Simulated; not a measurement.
# Bi, r2SCAN: a self-consistent calculation at fixed positions

Program: an electronic-structure code (development build), plane waves with its own PAW datasets. The cell is a known structure type with other elements put in, at an estimated volume. It was generated, and needn't be a real material.

## Input

Lengths are in Å, energies in eV and positions fractional. Keys for the starting density, mixing and convergence are left out.

```yaml
crystal:
  lattice:
    - [3.212431, 0.0, 0.0]
    - [1.071273, 3.028547, 0.0]
    - [1.071273, 0.757385, 2.932313]
  atoms:
    - { symbol: Bi, position: [0.0, 0.0, 0.0] }
kpoints:
  mp_grid: { grid: [6, 6, 6], shift: [0.5, 0.5, 0.5] }
magnetization:
  spin_polarized: false
scf:
  occupations: { method: gaussian, width: 0.1828 }
  lower_state_search: "off"
hamiltonian:
  pseudopotentials: { kind: paw }
  xc: r2scan
basis:
  ecutwfc: 500
```

## Result

- Free energy: -12410.7038 eV per cell, -12410.7038 eV per atom (its zero depends on the PAW datasets)
- Energy extrapolated to zero smearing: -12410.6952 eV per cell
- Valence electrons: 15
- k-points at the start of the run: 28
- Spin: not polarised

Electrons near each atom are the smooth valence density's integral over a sphere (radii in Å: Bi 1.40). The spheres may overlap, only waves up to 11 Å⁻¹ are summed, and the values aren't ionic charges.

| Atom | Electrons |
|---|---|
| Bi 1 | 12.84 |

Long-wave Fourier components of the smooth valence density, as its integral over the cell times exp(-iG·r), in electrons:

| h k l | d, Å | Re | Im |
|---|---|---|---|
| 0 0 1 | 2.932 | 7.68 | 0.00 |
| 0 1 0 | 2.932 | 7.68 | 0.00 |
| 1 0 0 | 2.932 | 7.68 | 0.00 |
| 1 1 1 | 2.395 | 5.90 | 0.00 |
| 0 1 1 | 2.394 | 5.90 | 0.00 |
| 1 0 1 | 2.394 | 5.90 | 0.00 |
| 1 1 0 | 2.394 | 5.90 | 0.00 |
| 0 1 -1 | 1.855 | 3.76 | 0.00 |
| 1 0 -1 | 1.855 | 3.76 | 0.00 |
| 1 -1 0 | 1.855 | 3.76 | 0.00 |
| 1 1 2 | 1.568 | 2.51 | 0.00 |
| 1 2 1 | 1.568 | 2.51 | 0.00 |
| 2 1 1 | 1.568 | 2.51 | 0.00 |
| 1 -1 -1 | 1.567 | 2.49 | 0.00 |

This state isn't known to be the ground state.
